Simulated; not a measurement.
# K4Sc4S8Se, PBE: a self-consistent calculation at fixed positions

Program: an electronic-structure code (development build), plane waves with its own PAW datasets. The cell is a crystal's, with a point defect. It was generated, and needn't be a real material.

## Input

Lengths are in Å, energies in eV and positions fractional. Keys for the starting density, mixing and convergence are left out.

```yaml
crystal:
  lattice:
    - [7.897894, 0.076685, -0.014619]
    - [-3.882536, 6.755569, -0.002545]
    - [3.912923, -2.2371, 7.453508]
  atoms:
    - { symbol: K, position: [0.005739, 0.982892, 0.984689] }
    - { symbol: K, position: [0.001843, 0.481604, 0.99377] }
    - { symbol: K, position: [0.490982, 0.002586, 0.997171] }
    - { symbol: K, position: [0.500782, 0.498618, 0.003336] }
    - { symbol: Sc, position: [0.017176, 0.999292, 0.491867] }
    - { symbol: Sc, position: [0.983202, 0.504398, 0.503805] }
    - { symbol: Sc, position: [0.50781, 0.011736, 0.503993] }
    - { symbol: Sc, position: [0.490858, 0.520149, 0.506433] }
    - { symbol: S, position: [0.265524, 0.24305, 0.705407] }
    - { symbol: S, position: [0.250725, 0.72309, 0.698581] }
    - { symbol: S, position: [0.767288, 0.225683, 0.689614] }
    - { symbol: S, position: [0.7574, 0.714321, 0.696093] }
    - { symbol: S, position: [0.221124, 0.277092, 0.3195] }
    - { symbol: S, position: [0.215206, 0.765684, 0.31119] }
    - { symbol: S, position: [0.730511, 0.265886, 0.309487] }
    - { symbol: S, position: [0.727948, 0.766555, 0.299157] }
    - { symbol: Se, position: [0.12892, 0.841504, 0.611205] }
kpoints:
  mp_grid: { grid: [3, 3, 3], shift: [0.0, 0.0, 0.0] }
magnetization:
  spin_polarized: false
scf:
  occupations: { method: cold, width: 0.0894 }
  lower_state_search: "off"
hamiltonian:
  pseudopotentials: { kind: paw }
  xc: pbe
basis:
  ecutwfc: 420
```

## Result

- Free energy: -27400.0128 eV per cell, -1611.7655 eV per atom (its zero depends on the PAW datasets)
- Energy extrapolated to zero smearing: -27400.0157 eV per cell
- Valence electrons: 144
- k-points at the start of the run: 14
- Spin: not polarised

Electrons near each atom are the smooth valence density's integral over a sphere (radii in Å: K 1.40, Sc 1.40, S 1.32, Se 1.40). The spheres may overlap, only waves up to 11 Å⁻¹ are summed, and the values aren't ionic charges.

| Atom | Electrons |
|---|---|
| K 1 | 7.90 |
| K 2 | 7.86 |
| K 3 | 7.84 |
| K 4 | 7.86 |
| Sc 5 | 9.55 |
| Sc 6 | 9.93 |
| Sc 7 | 9.58 |
| Sc 8 | 9.40 |
| S 9 | 5.39 |
| S 10 | 5.60 |
| S 11 | 5.34 |
| S 12 | 5.44 |
| S 13 | 5.35 |
| S 14 | 5.49 |
| S 15 | 5.33 |
| S 16 | 5.32 |
| Se 17 | 16.03 |

Long-wave Fourier components of the smooth valence density, as its integral over the cell times exp(-iG·r), in electrons:

| h k l | d, Å | Re | Im |
|---|---|---|---|
| 0 0 1 | 7.457 | -33.6 | 11.3 |
| 1 0 0 | 6.590 | 11.0 | -11.1 |
| 0 1 0 | 6.495 | 6.54 | 12.4 |
| 1 -1 1 | 6.477 | 12.4 | 8.20 |
| 1 0 1 | 5.852 | -0.78 | 13.3 |
| 0 1 -1 | 5.814 | 1.83 | -13.7 |
| 1 -1 0 | 5.796 | -3.46 | -14.9 |
| 1 0 -1 | 4.351 | -13.9 | 1.08 |
| 0 1 1 | 4.312 | -11.9 | -4.86 |
| 1 -1 2 | 4.308 | -13.7 | 0.81 |
| 1 1 0 | 3.962 | 12.2 | 1.62 |
| 2 -1 1 | 3.948 | 12.2 | 4.12 |
| 1 -2 1 | 3.896 | 11.3 | -5.47 |
| 1 0 2 | 3.744 | -6.21 | -7.62 |

This state isn't known to be the ground state.
